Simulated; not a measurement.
# RbNbO3, a composed functional: a self-consistent calculation at fixed positions

Program: an electronic-structure code (development build), plane waves with its own PAW datasets. The cell is strained, with displaced atoms. It was generated, and needn't be a real material.

## Input

Lengths are in Å, energies in eV and positions fractional. Keys for the starting density, mixing and convergence are left out.

```yaml
crystal:
  lattice:
    - [-4.019331, -0.000675, 0.003651]
    - [-0.003174, -2.928896, 2.939966]
    - [-0.00219, 2.91838, 2.929524]
  atoms:
    - { symbol: Rb, position: [0.002432, 0.013526, 0.999422] }
    - { symbol: Nb, position: [0.50007, 0.516279, 0.538143], spin: 1.0 }
    - { symbol: O, position: [0.990276, 0.464029, 0.455716] }
    - { symbol: O, position: [0.479261, 0.964046, 0.497162] }
    - { symbol: O, position: [0.495072, 0.485143, 0.971855] }
kpoints:
  mp_grid: { grid: [3, 3, 3], shift: [0, 0, 0] }
magnetization:
  spin_polarized: true
scf:
  occupations: { method: fermi_dirac }
hamiltonian:
  pseudopotentials: { kind: paw }
  xc:
    exchange: pbe
    correlation: pbe
    exx: { coeff: 0.206, omega: 0.159 }
basis:
  ecutwfc: 420
```

## Result

The hybrid ran on the mesh above. Its free energy and density were then corrected to a 5×4×4 mesh, by adding the change that a PBE run showed between the two meshes.

- Free energy: -9529.8068 eV per cell, -1905.9614 eV per atom (its zero depends on the PAW datasets)
- Valence electrons: 40
- k-points at the start of the run: 14
- Spin: collinear, with every site's spin moment under 0.01 μB

Electrons near each atom are the smooth valence density's integral over a sphere (radii in Å: Rb 1.40, Nb 1.40, O 0.95). The spheres may overlap, only waves up to 11 Å⁻¹ are summed, and the values aren't ionic charges.

| Atom | Electrons |
|---|---|
| Rb 1 | 7.57 |
| Nb 2 | 11.99 |
| O 3 | 5.75 |
| O 4 | 5.76 |
| O 5 | 5.80 |

Long-wave Fourier components of the smooth valence density, as the integral over the cell of the density times exp(-iG·r), in electrons:

| h k l | d, Å | Re | Im |
|---|---|---|---|
| 0 1 0 | 4.150 | -8.03 | -0.05 |
| 0 0 1 | 4.135 | -7.74 | 1.50 |
| 1 0 0 | 4.019 | -7.89 | -0.59 |
| 0 1 1 | 2.935 | 5.39 | -2.70 |
| 0 1 -1 | 2.924 | 6.00 | -0.26 |
| 1 1 0 | 2.889 | 6.21 | -3.36 |
| 1 -1 0 | 2.885 | 5.84 | 1.84 |
| 1 0 1 | 2.884 | 5.95 | -3.35 |
| 1 0 -1 | 2.881 | 5.75 | 3.56 |
| 1 1 1 | 2.372 | 8.37 | 5.98 |
| 1 -1 -1 | 2.368 | 8.89 | -4.46 |
| 1 1 -1 | 2.365 | 8.89 | 0.11 |
| 1 -1 1 | 2.364 | 9.05 | 1.45 |
| 0 2 0 | 2.075 | 14.8 | 2.30 |

This state isn't known to be the ground state.
